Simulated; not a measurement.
# Sb2Au2Na4, a composed functional: a self-consistent calculation at fixed positions

Program: an electronic-structure code (development build), plane waves with its own PAW datasets. The cell is disordered. It was generated, and needn't be a real material.

## Input

Lengths are in Å, energies in eV and positions fractional. Keys for the starting density, mixing and convergence are left out.

```yaml
crystal:
  lattice:
    - [5.911402, 1.09567, -1.102165]
    - [0.1561, 5.876376, -0.212784]
    - [0.2695, 0.538106, 5.889661]
  atoms:
    - { symbol: Sb, position: [0.850424, 0.953084, 0.620773] }
    - { symbol: Sb, position: [0.811919, 0.860103, 0.155699] }
    - { symbol: Au, position: [0.558114, 0.245154, 0.868301] }
    - { symbol: Au, position: [0.735263, 0.407389, 0.396999] }
    - { symbol: Na, position: [0.300413, 0.909446, 0.167115] }
    - { symbol: Na, position: [0.404933, 0.743176, 0.68985] }
    - { symbol: Na, position: [0.217645, 0.404628, 0.360197] }
    - { symbol: Na, position: [0.952173, 0.472095, 0.859867] }
kpoints:
  mp_grid: { grid: [3, 3, 3], shift: [0.5, 0.5, 0.0] }
magnetization:
  spin_polarized: false
scf:
  occupations: { method: gaussian, width: 0.102 }
  lower_state_search: "off"
hamiltonian:
  pseudopotentials: { kind: paw }
  xc:
    exchange: { pbe: { weight: 1.0, kappa: 1.061, mu: 0.1828 } }
    correlation: pbe
basis:
  ecutwfc: 420
```

## Result

- Free energy: -45032.7771 eV per cell, -5629.0971 eV per atom (its zero depends on the PAW datasets)
- Energy extrapolated to zero smearing: -45032.7709 eV per cell
- Valence electrons: 104
- k-points at the start of the run: 14
- Spin: not polarised

Electrons near each atom are the smooth valence density's integral over a sphere (radii in Å: Sb 1.40, Au 1.40, Na 1.40). The spheres may overlap, only waves up to 11 Å⁻¹ are summed, and the values aren't ionic charges.

| Atom | Electrons |
|---|---|
| Sb 1 | 13.11 |
| Sb 2 | 13.12 |
| Au 3 | 17.77 |
| Au 4 | 17.73 |
| Na 5 | 8.26 |
| Na 6 | 8.28 |
| Na 7 | 8.25 |
| Na 8 | 8.32 |

Long-wave Fourier components of the smooth valence density, as the integral over the cell of the density times exp(-iG·r), in electrons:

| h k l | d, Å | Re | Im |
|---|---|---|---|
| 1 0 0 | 5.920 | -4.55 | 27.2 |
| 0 0 1 | 5.858 | -3.08 | 1.01 |
| 0 1 0 | 5.729 | -1.28 | -5.73 |
| 1 1 0 | 4.661 | 7.25 | 12.3 |
| 1 0 -1 | 4.475 | -4.22 | 2.83 |
| 0 1 1 | 4.279 | 14.2 | 2.65 |
| 0 1 -1 | 3.935 | 3.62 | -2.26 |
| 1 0 1 | 3.910 | -7.88 | -12.0 |
| 1 -1 0 | 3.728 | -7.08 | -8.39 |
| 1 1 -1 | 3.716 | -1.01 | 2.84 |
| 1 1 1 | 3.582 | -19.4 | 14.4 |
| 1 -1 -1 | 3.364 | -3.03 | -2.27 |
| 1 -1 1 | 2.964 | -9.38 | -17.9 |
| 2 0 0 | 2.960 | -14.9 | 15.7 |

This state isn't known to be the ground state.
